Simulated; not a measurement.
# Tl2Sb2B2Ru3La, a composed functional: a self-consistent calculation at fixed positions

Program: an electronic-structure code (development build), plane waves with its own PAW datasets. The cell is a stack of two films. It was generated, and needn't be a real material.

## Input

Lengths are in Å, energies in eV and positions fractional. Keys for the starting density, mixing and convergence are left out.

```yaml
crystal:
  lattice:
    - [3.404962, -0.052547, -0.023843]
    - [-0.084674, 5.518771, -0.07794]
    - [-0.075374, -0.152905, 10.705696]
  atoms:
    - { symbol: Tl, position: [0.666416, 0.324706, 0.135424] }
    - { symbol: Tl, position: [0.692899, 0.808282, 0.425328] }
    - { symbol: Sb, position: [0.212809, 0.805999, 0.137451] }
    - { symbol: Sb, position: [0.15144, 0.321895, 0.415519] }
    - { symbol: B, position: [0.022315, 0.178254, 0.779646] }
    - { symbol: B, position: [0.984487, 0.667816, 0.903206] }
    - { symbol: Ru, position: [0.454304, 0.427446, 0.838151] }
    - { symbol: Ru, position: [0.461399, 0.17125, 0.632136] }
    - { symbol: Ru, position: [0.519702, 0.925843, 0.829992] }
    - { symbol: La, position: [0.041444, 0.680487, 0.634578] }
kpoints:
  mp_grid: { grid: [5, 3, 2], shift: [0.0, 0.0, 0.5] }
magnetization:
  spin_polarized: false
scf:
  occupations: { method: fermi_dirac }
  lower_state_search: "off"
hamiltonian:
  pseudopotentials: { kind: paw }
  xc: { exchange: r2scan, correlation: pbesol }
basis:
  ecutwfc: 500
```

## Result

- Free energy: -60243.7498 eV per cell, -6024.3750 eV per atom (its zero depends on the PAW datasets)
- Energy extrapolated to zero smearing: -60243.6366 eV per cell
- Valence electrons: 121
- k-points at the start of the run: 15
- Spin: not polarised

Electrons near each atom are the smooth valence density's integral over a sphere (radii in Å: Tl 1.40, Sb 1.40, B 1.15, Ru 1.40, La 1.40). The spheres may overlap, only waves up to 11 Å⁻¹ are summed, and the values aren't ionic charges.

| Atom | Electrons |
|---|---|
| Tl 1 | 11.24 |
| Tl 2 | 11.46 |
| Sb 3 | 12.97 |
| Sb 4 | 13.15 |
| B 5 | 2.95 |
| B 6 | 2.62 |
| Ru 7 | 15.37 |
| Ru 8 | 15.29 |
| Ru 9 | 15.28 |
| La 10 | 8.53 |

Long-wave Fourier components of the smooth valence density, as its integral over the cell times exp(-iG·r), in electrons:

| h k l | d, Å | Re | Im |
|---|---|---|---|
| 0 0 1 | 10.702 | -4.58 | 16.9 |
| 0 1 0 | 5.515 | 0.82 | -3.96 |
| 0 0 2 | 5.351 | -7.98 | 2.05 |
| 0 1 -1 | 4.961 | -7.17 | 2.61 |
| 0 1 1 | 4.846 | 2.40 | 11.0 |
| 0 1 -2 | 3.897 | -0.89 | 6.97 |
| 0 1 2 | 3.786 | -4.42 | -4.17 |
| 0 0 3 | 3.567 | -26.8 | -17.8 |
| 1 0 0 | 3.404 | -22.0 | -9.15 |
| 1 0 -1 | 3.257 | -9.72 | 20.1 |
| 1 0 1 | 3.230 | -6.77 | -19.2 |
| 0 1 -3 | 3.035 | 0.69 | -7.83 |
| 0 1 3 | 2.957 | 2.86 | -5.81 |
| 1 -1 0 | 2.937 | -4.77 | -6.79 |

This state isn't known to be the ground state.
